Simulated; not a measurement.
# Tb2O2I2, a composed functional: a self-consistent calculation at fixed positions

Program: an electronic-structure code (development build), plane waves with its own PAW datasets. The cell is a known structure type with other elements put in, at an estimated volume. It was generated, and needn't be a real material.

## Input

Lengths are in Å, energies in eV and positions fractional. Keys for the starting density, mixing and convergence are left out.

```yaml
crystal:
  lattice:
    - [4.05255, 0.0, 0.0]
    - [0.0, 4.05255, 0.0]
    - [0.0, 0.0, 9.192931]
  atoms:
    - { symbol: Tb, position: [0.0, 0.5, 0.13], spin: 6.0 }
    - { symbol: Tb, position: [0.5, 0.0, 0.87], spin: -6.0 }
    - { symbol: O, position: [0.0, 0.0, 0.0] }
    - { symbol: O, position: [0.5, 0.5, 0.0] }
    - { symbol: I, position: [0.0, 0.5, 0.67] }
    - { symbol: I, position: [0.5, 0.0, 0.33] }
kpoints:
  mp_grid: { grid: [5, 5, 2], shift: [0, 0, 0] }
magnetization:
  spin_polarized: true
scf:
  occupations: { method: fermi_dirac }
hamiltonian:
  pseudopotentials: { kind: paw }
  xc:
    exchange: hjs_pbesol
    correlation: pbesol
    exx: { coeff: 0.244, omega: 0.165 }
basis:
  ecutwfc: 420
```

## Result

- Free energy: -35785.4161 eV per cell, -5964.2360 eV per atom (its zero depends on the PAW datasets)
- Energy extrapolated to zero smearing: -35785.4161 eV per cell
- Valence electrons: 84
- k-points at the start of the run: 12
- Spin: collinear
- Total spin moment of the cell: about 0.0 μB

Electrons near each atom are the smooth valence density's integral over a sphere (radii in Å: Tb 1.40, O 0.95, I 1.40). The spheres may overlap, only waves up to 11 Å⁻¹ are summed, and the values aren't ionic charges. The spin moments are the program's own, from other spheres that don't overlap.

| Atom | Electrons | Spin moment, μB |
|---|---|---|
| Tb 1 | 16.59 | 5.93 |
| Tb 2 | 16.59 | -5.93 |
| O 3 | 5.70 | 0.00 |
| O 4 | 5.70 | 0.00 |
| I 5 | 15.13 | 0.01 |
| I 6 | 15.13 | -0.01 |

Long-wave Fourier components of the smooth valence density, as its integral over the cell times exp(-iG·r), in electrons:

| h k l | d, Å | Re | Im |
|---|---|---|---|
| 0 0 1 | 9.193 | 20.5 | 0.00 |
| 0 0 2 | 4.596 | -5.11 | 0.00 |
| 0 1 1 | 3.708 | 0.00 | -1.76 |
| 0 1 -1 | 3.708 | 0.00 | 1.76 |
| 1 0 1 | 3.708 | 0.00 | 1.75 |
| 1 0 -1 | 3.708 | 0.00 | -1.75 |
| 0 0 3 | 3.064 | 11.8 | 0.00 |
| 0 1 2 | 3.040 | 0.00 | 40.4 |
| 0 1 -2 | 3.040 | 0.00 | -40.4 |
| 1 0 2 | 3.040 | 0.00 | -40.4 |
| 1 0 -2 | 3.040 | 0.00 | 40.4 |
| 1 1 0 | 2.866 | -32.6 | 0.00 |
| 1 -1 0 | 2.866 | -32.6 | 0.00 |
| 1 1 1 | 2.736 | 2.91 | 0.00 |

This state isn't known to be the ground state. An open f shell has many self-consistent states, and a run often ends in a higher one.
